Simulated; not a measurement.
# PdI2Cs2Br4, PBE: a self-consistent calculation at fixed positions

Program: an electronic-structure code (development build), plane waves with its own PAW datasets. The cell is strained, with displaced atoms. It was generated, and needn't be a real material.

## Input

Lengths are in Å, energies in eV and positions fractional. Keys for the starting density, mixing and convergence are left out.

```yaml
crystal:
  lattice:
    - [-4.230541, 4.169978, 4.580482]
    - [4.22046, -4.218944, 4.616817]
    - [4.251812, 4.240214, -4.626238]
  atoms:
    - { symbol: Pd, position: [0.048284, 0.053017, 0.014179] }
    - { symbol: I, position: [0.386778, 0.426618, 0.001655] }
    - { symbol: I, position: [0.67694, 0.672613, 0.053755] }
    - { symbol: Cs, position: [0.703658, 0.180966, 0.493089] }
    - { symbol: Cs, position: [0.227511, 0.750819, 0.51205] }
    - { symbol: Br, position: [0.249216, 0.224678, 0.45319] }
    - { symbol: Br, position: [0.171565, 0.77828, 0.961108] }
    - { symbol: Br, position: [0.768998, 0.786378, 0.60457] }
    - { symbol: Br, position: [0.749879, 0.150484, 0.935736] }
kpoints:
  mp_grid: { grid: [3, 3, 3], shift: [0.5, 0.0, 0.5] }
magnetization:
  spin_polarized: false
scf:
  occupations: { method: fermi_dirac }
  lower_state_search: "off"
hamiltonian:
  pseudopotentials: { kind: paw }
  xc: pbe
basis:
  ecutwfc: 420
```

## Result

- Free energy: -44478.1133 eV per cell, -4942.0126 eV per atom (its zero depends on the PAW datasets)
- Energy extrapolated to zero smearing: -44478.1091 eV per cell
- Valence electrons: 98
- k-points at the start of the run: 14
- Spin: not polarised

Electrons near each atom are the smooth valence density's integral over a sphere (radii in Å: Pd 1.40, I 1.40, Cs 1.40, Br 1.40). The spheres may overlap, only waves up to 11 Å⁻¹ are summed, and the values aren't ionic charges.

| Atom | Electrons |
|---|---|
| Pd 1 | 17.21 |
| I 2 | 15.38 |
| I 3 | 15.39 |
| Cs 4 | 6.69 |
| Cs 5 | 6.69 |
| Br 6 | 6.05 |
| Br 7 | 6.12 |
| Br 8 | 6.07 |
| Br 9 | 6.13 |

Long-wave Fourier components of the smooth valence density, as its integral over the cell times exp(-iG·r), in electrons:

| h k l | d, Å | Re | Im |
|---|---|---|---|
| 0 1 -1 | 6.240 | -3.64 | -0.89 |
| 1 0 -1 | 6.238 | 2.56 | -2.47 |
| 0 1 0 | 6.224 | 4.54 | 2.76 |
| 1 0 0 | 6.173 | 0.05 | -0.73 |
| 0 0 1 | 5.984 | 31.9 | -0.80 |
| 1 -1 0 | 5.954 | 33.9 | 3.18 |
| 1 1 -1 | 4.598 | 23.3 | -10.4 |
| 1 -1 -1 | 4.236 | 34.3 | 9.86 |
| 1 -1 1 | 4.205 | 32.5 | -3.38 |
| 1 1 -2 | 3.662 | 26.0 | -5.92 |
| 0 2 -1 | 3.650 | 23.8 | -5.63 |
| 1 1 0 | 3.630 | 14.7 | 0.89 |
| 2 0 -1 | 3.629 | 17.5 | -3.09 |
| 1 0 -2 | 3.513 | -8.43 | -7.24 |

This state isn't known to be the ground state.
